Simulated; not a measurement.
# Ni2B4Eu2Co4Ge4, PBE: a self-consistent calculation at fixed positions

Program: an electronic-structure code (development build), plane waves with its own PAW datasets. The cell is a stack of two films. It was generated, and needn't be a real material.

## Input

Lengths are in Å, energies in eV and positions fractional. Keys for the starting density, mixing and convergence are left out.

```yaml
crystal:
  lattice:
    - [3.564173, -0.035486, 0.027538]
    - [-0.870983, 3.3069, -0.024429]
    - [0.143378, -0.099773, 18.804459]
  atoms:
    - { symbol: Ni, position: [0.427137, 0.470713, 0.012076] }
    - { symbol: Ni, position: [0.090427, 0.924021, 0.13234] }
    - { symbol: B, position: [0.087375, 0.83851, 0.04748] }
    - { symbol: B, position: [0.842915, 0.293718, 0.170107] }
    - { symbol: B, position: [0.388711, 0.509872, 0.110541] }
    - { symbol: B, position: [0.087401, 0.856499, 0.223124] }
    - { symbol: Eu, position: [0.967405, 0.410786, 0.311196] }
    - { symbol: Eu, position: [0.445642, 0.941404, 0.68599] }
    - { symbol: Co, position: [0.007929, 0.008822, 0.487821] }
    - { symbol: Co, position: [0.467643, 0.49083, 0.848176] }
    - { symbol: Co, position: [0.433274, 0.541522, 0.483867] }
    - { symbol: Co, position: [0.968118, 0.926427, 0.841993] }
    - { symbol: Ge, position: [0.475466, 0.968332, 0.402825] }
    - { symbol: Ge, position: [0.906722, 0.515024, 0.774503] }
    - { symbol: Ge, position: [0.914207, 0.515606, 0.571488] }
    - { symbol: Ge, position: [0.425667, 0.990341, 0.926097] }
kpoints:
  mp_grid: { grid: [5, 6, 1], shift: [0.5, 0.0, 0.5] }
magnetization:
  spin_polarized: false
scf:
  occupations: { method: fermi_dirac }
  lower_state_search: "off"
hamiltonian:
  pseudopotentials: { kind: paw }
  xc: pbe
basis:
  ecutwfc: 420
```

## Result

- Free energy: -67496.4761 eV per cell, -4218.5298 eV per atom (its zero depends on the PAW datasets)
- Energy extrapolated to zero smearing: -67495.5739 eV per cell
- Valence electrons: 206
- k-points at the start of the run: 16
- Spin: not polarised

Electrons near each atom are the smooth valence density's integral over a sphere (radii in Å: Ni 1.38, B 1.15, Eu 1.40, Co 1.39, Ge 1.40). The spheres may overlap, only waves up to 11 Å⁻¹ are summed, and the values aren't ionic charges.

| Atom | Electrons |
|---|---|
| Ni 1 | 18.08 |
| Ni 2 | 19.21 |
| B 3 | 3.27 |
| B 4 | 2.74 |
| B 5 | 2.88 |
| B 6 | 3.05 |
| Eu 7 | 15.08 |
| Eu 8 | 14.93 |
| Co 9 | 17.42 |
| Co 10 | 17.84 |
| Co 11 | 17.54 |
| Co 12 | 18.13 |
| Ge 13 | 13.56 |
| Ge 14 | 14.47 |
| Ge 15 | 13.17 |
| Ge 16 | 13.45 |

Long-wave Fourier components of the smooth valence density, as its integral over the cell times exp(-iG·r), in electrons:

| h k l | d, Å | Re | Im |
|---|---|---|---|
| 0 0 1 | 18.802 | 0.10 | 19.9 |
| 0 0 2 | 9.401 | 20.4 | 25.3 |
| 0 0 3 | 6.267 | -37.5 | -15.1 |
| 0 0 4 | 4.700 | -0.01 | -10.7 |
| 0 0 5 | 3.760 | -17.4 | -11.0 |
| 1 0 0 | 3.437 | 1.45 | -18.3 |
| 1 0 1 | 3.389 | -20.7 | -26.8 |
| 1 0 -1 | 3.374 | -2.82 | 1.20 |
| 0 1 0 | 3.298 | -1.69 | 15.8 |
| 0 1 -1 | 3.254 | 8.50 | 8.79 |
| 0 1 1 | 3.243 | -7.62 | -5.95 |
| 1 0 2 | 3.241 | -30.5 | -35.0 |
| 1 0 -2 | 3.216 | -21.9 | 1.56 |
| 0 0 6 | 3.134 | 42.3 | 10.5 |

This state isn't known to be the ground state.
